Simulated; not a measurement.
# Sm6Ge9, PBE: a self-consistent calculation at fixed positions

Program: an electronic-structure code (development build), plane waves with its own PAW datasets. The cell is a crystal's, with a point defect. It was generated, and needn't be a real material.

## Input

Lengths are in Å, energies in eV and positions fractional. Keys for the starting density, mixing and convergence are left out.

```yaml
crystal:
  lattice:
    - [6.816456, 0.005491, 0.004443]
    - [-3.403473, 5.941349, -0.005321]
    - [0.005449, -0.004389, 8.363055]
  atoms:
    - { symbol: Sm, position: [0.313935, 0.99908, 0.997045] }
    - { symbol: Sm, position: [0.696131, 0.678707, 0.486481] }
    - { symbol: Sm, position: [0.99105, 0.326284, 0.004724] }
    - { symbol: Sm, position: [0.32638, 0.990097, 0.510258] }
    - { symbol: Sm, position: [0.658619, 0.687295, 0.003668] }
    - { symbol: Sm, position: [0.01118, 0.323453, 0.48533] }
    - { symbol: Ge, position: [0.39, 0.333466, 0.235151] }
    - { symbol: Ge, position: [0.943308, 0.598719, 0.247258] }
    - { symbol: Ge, position: [0.688394, 0.077765, 0.248587] }
    - { symbol: Ge, position: [0.35912, 0.411565, 0.755131] }
    - { symbol: Ge, position: [0.573149, 0.907882, 0.764399] }
    - { symbol: Ge, position: [0.076379, 0.674209, 0.75512] }
    - { symbol: Ge, position: [0.356953, 0.696057, 0.261707] }
    - { symbol: Ge, position: [0.658157, 0.33584, 0.773557] }
    - { symbol: Ge, position: [0.00326, 0.002085, 0.753303] }
kpoints:
  mp_grid: { grid: [3, 3, 2], shift: [0.0, 0.0, 0.5] }
magnetization:
  spin_polarized: false
scf:
  occupations: { method: fermi_dirac }
  lower_state_search: "off"
hamiltonian:
  pseudopotentials: { kind: paw }
  xc: pbe
basis:
  ecutwfc: 420
```

## Result

- Free energy: -88104.0739 eV per cell, -5873.6049 eV per atom (its zero depends on the PAW datasets)
- Energy extrapolated to zero smearing: -88101.8102 eV per cell
- Valence electrons: 222
- k-points at the start of the run: 9
- Spin: not polarised

Electrons near each atom are the smooth valence density's integral over a sphere (radii in Å: Sm 1.40, Ge 1.40). The spheres may overlap, only waves up to 11 Å⁻¹ are summed, and the values aren't ionic charges.

| Atom | Electrons |
|---|---|
| Sm 1 | 13.76 |
| Sm 2 | 13.73 |
| Sm 3 | 13.74 |
| Sm 4 | 13.74 |
| Sm 5 | 13.79 |
| Sm 6 | 13.74 |
| Ge 7 | 12.92 |
| Ge 8 | 13.03 |
| Ge 9 | 13.03 |
| Ge 10 | 13.08 |
| Ge 11 | 13.03 |
| Ge 12 | 13.07 |
| Ge 13 | 13.15 |
| Ge 14 | 13.12 |
| Ge 15 | 13.14 |

Long-wave Fourier components of the smooth valence density, as its integral over the cell times exp(-iG·r), in electrons:

| h k l | d, Å | Re | Im |
|---|---|---|---|
| 0 0 1 | 8.363 | 5.04 | 10.9 |
| 0 1 0 | 5.944 | -5.78 | 4.32 |
| 1 0 0 | 5.918 | -9.32 | -2.02 |
| 1 -1 0 | 5.909 | -7.02 | 1.23 |
| 0 1 -1 | 4.847 | -1.67 | -14.4 |
| 0 1 1 | 4.843 | 1.30 | 8.72 |
| 1 0 1 | 4.832 | -3.15 | 7.80 |
| 1 -1 1 | 4.830 | 9.39 | 12.1 |
| 1 0 -1 | 4.829 | -3.73 | -4.74 |
| 1 -1 -1 | 4.822 | -9.23 | -12.1 |
| 0 0 2 | 4.181 | -33.9 | 8.02 |
| 1 1 0 | 3.428 | -18.1 | -10.6 |
| 1 -2 0 | 3.424 | -20.6 | -1.16 |
| 0 1 -2 | 3.422 | 11.7 | 0.27 |

This state isn't known to be the ground state.
